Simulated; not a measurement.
# O6YClBi2I2Tm2, PBE: a self-consistent calculation at fixed positions

Program: an electronic-structure code (development build), plane waves with its own PAW datasets. The cell is a stack of two films. It was generated, and needn't be a real material.

## Input

Lengths are in Å, energies in eV and positions fractional. Keys for the starting density, mixing and convergence are left out.

```yaml
crystal:
  lattice:
    - [8.960818, 0.065385, -0.095192]
    - [-0.028023, -3.790956, -0.000953]
    - [-0.083428, 0.001949, 7.967431]
  atoms:
    - { symbol: O, position: [0.548938, 0.938689, 0.117769] }
    - { symbol: O, position: [0.544873, 0.437499, 0.36031] }
    - { symbol: O, position: [0.850483, 0.939049, 0.120286] }
    - { symbol: O, position: [0.856556, 0.443207, 0.359558] }
    - { symbol: "Y", position: [0.702488, 0.947797, 0.359794] }
    - { symbol: Cl, position: [0.191672, 0.941224, 0.355505] }
    - { symbol: Bi, position: [0.419114, 0.445122, 0.123384] }
    - { symbol: Bi, position: [0.977995, 0.432658, 0.11887] }
    - { symbol: I, position: [0.151362, 0.985416, 0.867638] }
    - { symbol: I, position: [0.79086, 0.479285, 0.623002] }
    - { symbol: Tm, position: [0.599041, 0.990731, 0.87136] }
    - { symbol: Tm, position: [0.34574, 0.48129, 0.623403] }
    - { symbol: O, position: [0.466798, 0.996794, 0.617646] }
    - { symbol: O, position: [0.469731, 0.48882, 0.870288] }
kpoints:
  mp_grid: { grid: [2, 5, 3], shift: [0.5, 0.0, 0.5] }
magnetization:
  spin_polarized: false
scf:
  occupations: { method: fermi_dirac }
  lower_state_search: "off"
hamiltonian:
  pseudopotentials: { kind: paw }
  xc: pbe
basis:
  ecutwfc: 420
```

## Result

- Free energy: -73984.0369 eV per cell, -5284.5741 eV per atom (its zero depends on the PAW datasets)
- Energy extrapolated to zero smearing: -73983.5768 eV per cell
- Valence electrons: 164
- k-points at the start of the run: 15
- Spin: not polarised

Electrons near each atom are the smooth valence density's integral over a sphere (radii in Å: O 0.95, Y 1.40, Cl 1.28, Bi 1.40, I 1.40, Tm 1.40). The spheres may overlap, only waves up to 11 Å⁻¹ are summed, and the values aren't ionic charges.

| Atom | Electrons |
|---|---|
| O 1 | 5.79 |
| O 2 | 5.66 |
| O 3 | 5.64 |
| O 4 | 5.68 |
| Y 5 | 8.98 |
| Cl 6 | 6.19 |
| Bi 7 | 12.92 |
| Bi 8 | 12.71 |
| I 9 | 15.19 |
| I 10 | 15.24 |
| Tm 11 | 21.16 |
| Tm 12 | 20.91 |
| O 13 | 5.66 |
| O 14 | 5.79 |

Long-wave Fourier components of the smooth valence density, as its integral over the cell times exp(-iG·r), in electrons:

| h k l | d, Å | Re | Im |
|---|---|---|---|
| 1 0 0 | 8.959 | -31.3 | 6.11 |
| 0 0 1 | 7.966 | 8.81 | 13.3 |
| 1 0 -1 | 6.016 | -10.0 | 14.4 |
| 1 0 1 | 5.892 | 13.1 | -18.6 |
| 2 0 0 | 4.479 | 5.61 | 6.57 |
| 0 0 2 | 3.983 | -3.95 | -8.57 |
| 2 0 -1 | 3.940 | 22.0 | -12.5 |
| 2 0 1 | 3.870 | 36.7 | -34.7 |
| 0 1 0 | 3.791 | -6.94 | -5.03 |
| 1 0 -2 | 3.668 | 8.88 | 1.22 |
| 1 0 2 | 3.611 | -8.23 | -2.26 |
| 1 -1 0 | 3.510 | -0.04 | 8.79 |
| 1 1 0 | 3.473 | -3.33 | 8.55 |
| 0 1 -1 | 3.424 | 27.6 | -3.98 |

This state isn't known to be the ground state.
